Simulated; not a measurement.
# F6AgSi, PBE: a self-consistent calculation at fixed positions

Program: an electronic-structure code (development build), plane waves with its own PAW datasets. The cell is a known structure type with other elements put in, then strained and with its atoms displaced. It was generated, and needn't be a real material.

## Input

Lengths are in Å, energies in eV and positions fractional. Keys for the starting density, mixing and convergence are left out.

```yaml
crystal:
  lattice:
    - [5.211622, 0.026217, 0.096076]
    - [-2.583106, 4.701531, -0.018544]
    - [0.071158, -3.1125, 4.611774]
  atoms:
    - { symbol: F, position: [0.471128, 0.259437, 0.229929] }
    - { symbol: F, position: [0.050043, 0.424884, 0.239665] }
    - { symbol: F, position: [0.760087, 0.787024, 0.223965] }
    - { symbol: F, position: [0.596164, 0.807744, 0.761637] }
    - { symbol: F, position: [0.999795, 0.55397, 0.719665] }
    - { symbol: F, position: [0.223351, 0.167002, 0.757842] }
    - { symbol: Ag, position: [0.475611, 0.977692, 0.451327] }
    - { symbol: Si, position: [0.057018, 0.018236, 0.023319] }
kpoints:
  mp_grid: { grid: [4, 5, 4], shift: [0.0, 0.0, 0.0] }
magnetization:
  spin_polarized: false
scf:
  occupations: { method: fermi_dirac }
  lower_state_search: "off"
hamiltonian:
  pseudopotentials: { kind: paw }
  xc: pbe
basis:
  ecutwfc: 420
```

## Result

- Free energy: -13073.1151 eV per cell, -1634.1394 eV per atom (its zero depends on the PAW datasets)
- Energy extrapolated to zero smearing: -13073.0163 eV per cell
- Valence electrons: 65
- k-points at the start of the run: 42
- Spin: not polarised

Electrons near each atom are the smooth valence density's integral over a sphere (radii in Å: F 0.96, Ag 1.40, Si 1.40). The spheres may overlap, only waves up to 11 Å⁻¹ are summed, and the values aren't ionic charges.

| Atom | Electrons |
|---|---|
| F 1 | 6.61 |
| F 2 | 6.63 |
| F 3 | 6.57 |
| F 4 | 6.54 |
| F 5 | 6.57 |
| F 6 | 6.61 |
| Ag 7 | 17.61 |
| Si 8 | 3.26 |

Long-wave Fourier components of the smooth valence density, as its integral over the cell times exp(-iG·r), in electrons:

| h k l | d, Å | Re | Im |
|---|---|---|---|
| 0 0 1 | 4.629 | -11.1 | -4.80 |
| 0 1 -1 | 4.447 | -6.54 | -1.73 |
| 1 0 0 | 4.398 | -11.1 | -2.32 |
| 1 -1 0 | 4.283 | -8.82 | 0.68 |
| 0 1 0 | 3.923 | 10.8 | 1.40 |
| 1 -1 1 | 3.847 | 14.9 | 2.92 |
| 1 0 -1 | 3.756 | 8.14 | -3.53 |
| 1 0 1 | 2.819 | 14.4 | 7.14 |
| 0 1 -2 | 2.779 | 14.6 | -7.27 |
| 1 -1 -1 | 2.724 | 15.6 | -1.76 |
| 1 1 -1 | 2.702 | 1.08 | 2.12 |
| 1 -2 1 | 2.680 | -2.26 | 5.12 |
| 2 -1 0 | 2.604 | -2.67 | 5.69 |
| 0 1 1 | 2.406 | -12.4 | -1.83 |

This state isn't known to be the ground state.
